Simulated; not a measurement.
# Au2RbKSe2, a composed functional: a self-consistent calculation at fixed positions

Program: an electronic-structure code (development build), plane waves with its own PAW datasets. The cell is a crystal's, with a point defect. It was generated, and needn't be a real material.

## Input

Lengths are in Å, energies in eV and positions fractional. Keys for the starting density, mixing and convergence are left out.

```yaml
crystal:
  lattice:
    - [3.390297, 4.160966, 0.006459]
    - [3.403408, -4.171638, 0.014299]
    - [-0.020642, 0.006345, -6.738306]
  atoms:
    - { symbol: Au, position: [0.002896, 0.004703, 0.012967] }
    - { symbol: Au, position: [0.973682, 0.992755, 0.503134] }
    - { symbol: Rb, position: [0.362222, 0.600948, 0.759921] }
    - { symbol: K, position: [0.637573, 0.363721, 0.259711] }
    - { symbol: Se, position: [0.764223, 0.203576, 0.754228] }
    - { symbol: Se, position: [0.16478, 0.782903, 0.257203] }
kpoints:
  mp_grid: { grid: [2, 2, 2], shift: [0, 0, 0] }
magnetization:
  spin_polarized: false
scf:
  occupations: { method: cold, width: 0.0185 }
hamiltonian:
  pseudopotentials: { kind: paw }
  xc:
    exchange: pbe
    correlation: pbe
    exx: { coeff: 0.412, omega: 0.333 }
basis:
  ecutwfc: 420
```

## Result

The hybrid ran on the mesh above. Its free energy and density were then corrected to a 4×4×3 mesh, by adding the change that a PBE run showed between the two meshes.

- Free energy: -42066.5792 eV per cell, -7011.0965 eV per atom (its zero depends on the PAW datasets)
- Valence electrons: 88
- k-points at the start of the run: 8
- Spin: not polarised

Electrons near each atom are the smooth valence density's integral over a sphere (radii in Å: Au 1.40, Rb 1.40, K 1.40, Se 1.40). The spheres may overlap, only waves up to 11 Å⁻¹ are summed, and the values aren't ionic charges.

| Atom | Electrons |
|---|---|
| Au 1 | 17.96 |
| Au 2 | 17.98 |
| Rb 3 | 7.47 |
| K 4 | 7.82 |
| Se 5 | 15.16 |
| Se 6 | 15.35 |

Long-wave Fourier components of the smooth valence density, as its integral over the cell times exp(-iG·r), in electrons:

| h k l | d, Å | Re | Im |
|---|---|---|---|
| 0 0 1 | 6.738 | -0.34 | -1.30 |
| 0 1 0 | 5.274 | 29.2 | -0.86 |
| 1 0 0 | 5.257 | 31.5 | 4.62 |
| 1 -1 0 | 4.166 | 6.86 | -2.58 |
| 0 1 -1 | 4.165 | -17.0 | -1.17 |
| 1 0 -1 | 4.152 | 14.8 | 3.57 |
| 0 1 1 | 4.141 | 16.7 | -1.82 |
| 1 0 1 | 4.138 | -15.0 | -8.37 |
| 1 -1 1 | 3.547 | -23.0 | -2.24 |
| 1 -1 -1 | 3.541 | 23.4 | 1.62 |
| 1 1 0 | 3.397 | 58.1 | 9.22 |
| 0 0 2 | 3.369 | -8.15 | 0.36 |
| 1 1 -1 | 3.041 | -0.26 | -1.72 |
| 1 1 1 | 3.026 | 0.20 | -4.40 |

This state isn't known to be the ground state.
